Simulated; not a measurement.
# Cs2Zr2Au2Se6, a composed functional: a self-consistent calculation at fixed positions

Program: an electronic-structure code (development build), plane waves with its own PAW datasets. The cell is a known structure type with other elements put in, at an estimated volume. It was generated, and needn't be a real material.

## Input

Lengths are in Å, energies in eV and positions fractional. Keys for the starting density, mixing and convergence are left out.

```yaml
crystal:
  lattice:
    - [4.009375, 0.0, 0.0]
    - [2.004688, -8.136371, 0.0]
    - [0.0, 0.0, -10.493407]
  atoms:
    - { symbol: Cs, position: [0.74457, 0.51086, 0.75] }
    - { symbol: Cs, position: [0.25543, 0.48914, 0.25] }
    - { symbol: Zr, position: [0.0, 0.0, 0.0] }
    - { symbol: Zr, position: [0.0, 0.0, 0.5] }
    - { symbol: Au, position: [0.46521, 0.06958, 0.75] }
    - { symbol: Au, position: [0.53479, 0.93042, 0.25] }
    - { symbol: Se, position: [0.38538, 0.22924, 0.9511] }
    - { symbol: Se, position: [0.61462, 0.77076, 0.4511] }
    - { symbol: Se, position: [0.61462, 0.77076, 0.0489] }
    - { symbol: Se, position: [0.38538, 0.22924, 0.5489] }
    - { symbol: Se, position: [0.05833, 0.88334, 0.75] }
    - { symbol: Se, position: [0.94167, 0.11666, 0.25] }
kpoints:
  mp_grid: { grid: [5, 3, 2], shift: [0.0, 0.0, 0.5] }
magnetization:
  spin_polarized: false
scf:
  occupations: { method: fermi_dirac, width: 0.1352 }
  lower_state_search: "off"
hamiltonian:
  pseudopotentials: { kind: paw }
  xc: { exchange: rpw86, correlation: lyp }
basis:
  ecutwfc: 420
```

## Result

- Free energy: -79340.6221 eV per cell, -6611.7185 eV per atom (its zero depends on the PAW datasets)
- Energy extrapolated to zero smearing: -79340.5744 eV per cell
- Valence electrons: 176
- k-points at the start of the run: 8
- Spin: not polarised

Electrons near each atom are the smooth valence density's integral over a sphere (radii in Å: Cs 1.40, Zr 1.40, Au 1.40, Se 1.40). The spheres may overlap, only waves up to 11 Å⁻¹ are summed, and the values aren't ionic charges.

| Atom | Electrons |
|---|---|
| Cs 1 | 6.67 |
| Cs 2 | 6.67 |
| Zr 3 | 9.83 |
| Zr 4 | 9.83 |
| Au 5 | 18.08 |
| Au 6 | 18.08 |
| Se 7 | 15.16 |
| Se 8 | 15.16 |
| Se 9 | 15.16 |
| Se 10 | 15.16 |
| Se 11 | 15.24 |
| Se 12 | 15.24 |

Long-wave Fourier components of the smooth valence density, as its integral over the cell times exp(-iG·r), in electrons:

| h k l | d, Å | Re | Im |
|---|---|---|---|
| 0 1 0 | 8.136 | 68.5 | 0.00 |
| 0 1 1 | 6.430 | 11.4 | 0.00 |
| 0 1 -1 | 6.430 | -11.4 | 0.00 |
| 0 0 2 | 5.247 | -8.02 | 0.00 |
| 0 1 2 | 4.409 | -14.5 | 0.00 |
| 0 1 -2 | 4.409 | -14.5 | 0.00 |
| 0 2 0 | 4.068 | -3.86 | 0.00 |
| 1 0 0 | 3.893 | -27.2 | 0.00 |
| 1 1 0 | 3.893 | -27.2 | 0.00 |
| 0 2 1 | 3.793 | 1.50 | 0.00 |
| 0 2 -1 | 3.793 | -1.50 | 0.00 |
| 1 0 1 | 3.650 | 16.1 | 0.00 |
| 1 0 -1 | 3.650 | -16.1 | 0.00 |
| 1 1 1 | 3.650 | -16.1 | 0.00 |

This state isn't known to be the ground state.
